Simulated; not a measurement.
# O8H2Cu2, r2SCAN +U: a self-consistent calculation at fixed positions

Program: an electronic-structure code (development build), plane waves with its own PAW datasets. The cell is a known structure type with other elements put in, then strained and with its atoms displaced. It was generated, and needn't be a real material.

## Input

Lengths are in Å, energies in eV and positions fractional. Keys for the starting density, mixing and convergence are left out.

```yaml
crystal:
  lattice:
    - [4.614652, 0.020828, 0.004383]
    - [-0.19003, 4.731199, 0.022313]
    - [-0.889598, 0.085797, 5.633401]
  atoms:
    - { symbol: O, position: [0.789959, 0.565024, 0.38351] }
    - { symbol: O, position: [0.186236, 0.416922, 0.620809] }
    - { symbol: H, position: [0.042281, 0.26334, 0.341064] }
    - { symbol: H, position: [0.997075, 0.760289, 0.689866] }
    - { symbol: O, position: [0.206626, 0.943727, 0.39318] }
    - { symbol: O, position: [0.799043, 0.047846, 0.594497] }
    - { symbol: Cu, position: [0.501699, 0.227511, 0.842904] }
    - { symbol: Cu, position: [0.510716, 0.734526, 0.15657] }
    - { symbol: O, position: [0.246698, 0.43819, 0.154152] }
    - { symbol: O, position: [0.762736, 0.591188, 0.862805] }
    - { symbol: O, position: [0.709078, 0.108096, 0.125644] }
    - { symbol: O, position: [0.268639, 0.891959, 0.876991] }
kpoints:
  mp_grid: { grid: [4, 4, 3], shift: [0.5, 0.0, 0.0] }
magnetization:
  spin_polarized: false
scf:
  occupations: { method: methfessel_paxton, width: 0.2386 }
  lower_state_search: "off"
hamiltonian:
  pseudopotentials: { kind: paw }
  xc: r2scan
  hubbard:
    projectors: all-electron-ortho-atomic
    sites: [{ species: Cu, l: d, u: 5.16, j: 0.86 }]
basis:
  ecutwfc: 500
```

## Result

- Free energy: -17806.1038 eV per cell, -1483.8420 eV per atom (its zero depends on the PAW datasets)
- Energy extrapolated to zero smearing: -17806.0929 eV per cell
- Valence electrons: 88
- k-points at the start of the run: 24
- Spin: not polarised

Electrons near each atom are the smooth valence density's integral over a sphere (radii in Å: O 0.95, H 0.66, Cu 1.40). The spheres may overlap, only waves up to 11 Å⁻¹ are summed, and the values aren't ionic charges.

| Atom | Electrons |
|---|---|
| O 1 | 5.28 |
| O 2 | 5.25 |
| H 3 | 0.34 |
| H 4 | 0.35 |
| O 5 | 5.17 |
| O 6 | 5.17 |
| Cu 7 | 18.97 |
| Cu 8 | 19.23 |
| O 9 | 5.34 |
| O 10 | 5.28 |
| O 11 | 5.42 |
| O 12 | 5.43 |

Eigenvalues of the Hubbard occupation matrices (for one spin):

- Cu 7 3d: 0.73 0.93 0.98 0.98 0.99
- Cu 8 3d: 0.73 0.91 0.98 0.98 0.99

Long-wave Fourier components of the smooth valence density, as its integral over the cell times exp(-iG·r), in electrons:

| h k l | d, Å | Re | Im |
|---|---|---|---|
| 0 0 1 | 5.634 | 16.0 | -0.56 |
| 0 1 0 | 4.731 | 0.19 | 0.67 |
| 1 0 0 | 4.557 | -26.7 | 1.15 |
| 1 0 -1 | 3.845 | -23.7 | -0.63 |
| 0 1 1 | 3.660 | 21.2 | 4.61 |
| 0 1 -1 | 3.587 | -21.9 | -2.49 |
| 1 -1 0 | 3.336 | -1.91 | -0.29 |
| 1 0 1 | 3.303 | -21.6 | 1.66 |
| 1 1 0 | 3.231 | -3.03 | -0.01 |
| 1 -1 -1 | 3.046 | -26.9 | 2.36 |
| 1 1 -1 | 2.925 | 21.2 | 3.31 |
| 0 0 2 | 2.817 | -10.3 | 0.49 |
| 1 -1 1 | 2.722 | 19.8 | -3.67 |
| 1 1 1 | 2.694 | -20.5 | -2.07 |

This state isn't known to be the ground state.
